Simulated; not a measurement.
# As2Mn2O7, a composed functional: a self-consistent calculation at fixed positions

Program: an electronic-structure code (development build), plane waves with its own PAW datasets. The cell is disordered. It was generated, and needn't be a real material.

## Input

Lengths are in Å, energies in eV and positions fractional. Keys for the starting density, mixing and convergence are left out.

```yaml
crystal:
  lattice:
    - [4.873386, 0.299712, 0.429913]
    - [-0.195719, 4.832273, 0.104796]
    - [0.125527, -0.277632, 5.884936]
  atoms:
    - { symbol: As, position: [0.907876, 0.372774, 0.185086] }
    - { symbol: As, position: [0.310982, 0.527951, 0.652596] }
    - { symbol: Mn, position: [0.814946, 0.794395, 0.523453] }
    - { symbol: Mn, position: [0.331407, 0.055226, 0.350762] }
    - { symbol: O, position: [0.037522, 0.849765, 0.877441] }
    - { symbol: O, position: [0.695259, 0.99836, 0.032365] }
    - { symbol: O, position: [0.928301, 0.287315, 0.567986] }
    - { symbol: O, position: [0.24764, 0.176671, 0.926333] }
    - { symbol: O, position: [0.732388, 0.53486, 0.868196] }
    - { symbol: O, position: [0.454713, 0.451212, 0.112509] }
    - { symbol: O, position: [0.605912, 0.183643, 0.760438] }
kpoints:
  mp_grid: { grid: [4, 4, 3], shift: [0.0, 0.5, 0.5] }
magnetization:
  spin_polarized: false
scf:
  occupations: { method: fermi_dirac }
  lower_state_search: "off"
hamiltonian:
  pseudopotentials: { kind: paw }
  xc: { exchange: slater, correlation: pbe }
basis:
  ecutwfc: 420
```

## Result

- Free energy: -20904.9871 eV per cell, -1900.4534 eV per atom (its zero depends on the PAW datasets)
- Energy extrapolated to zero smearing: -20904.7241 eV per cell
- Valence electrons: 102
- k-points at the start of the run: 24
- Spin: not polarised

Electrons near each atom are the smooth valence density's integral over a sphere (radii in Å: As 1.40, Mn 1.40, O 0.95). The spheres may overlap, only waves up to 11 Å⁻¹ are summed, and the values aren't ionic charges.

| Atom | Electrons |
|---|---|
| As 1 | 13.58 |
| As 2 | 13.58 |
| Mn 3 | 13.89 |
| Mn 4 | 13.82 |
| O 5 | 5.22 |
| O 6 | 5.22 |
| O 7 | 5.33 |
| O 8 | 5.25 |
| O 9 | 5.27 |
| O 10 | 5.26 |
| O 11 | 5.23 |

Long-wave Fourier components of the smooth valence density, as its integral over the cell times exp(-iG·r), in electrons:

| h k l | d, Å | Re | Im |
|---|---|---|---|
| 0 0 1 | 5.857 | -5.88 | 3.25 |
| 1 0 0 | 4.872 | 2.95 | 3.57 |
| 0 1 0 | 4.834 | -4.03 | -9.50 |
| 1 0 1 | 3.959 | -1.27 | 1.25 |
| 0 1 -1 | 3.782 | 6.76 | -3.19 |
| 0 1 1 | 3.677 | -12.9 | -17.2 |
| 1 0 -1 | 3.564 | -1.36 | 5.93 |
| 1 1 0 | 3.477 | -10.1 | 1.48 |
| 1 -1 0 | 3.388 | 4.50 | -4.34 |
| 1 1 1 | 3.065 | -12.3 | 6.87 |
| 1 -1 1 | 3.061 | -10.6 | 6.07 |
| 0 0 2 | 2.929 | 2.20 | -6.27 |
| 1 1 -1 | 2.920 | 27.3 | -14.4 |
| 1 -1 -1 | 2.820 | 1.47 | -13.0 |

This state isn't known to be the ground state.
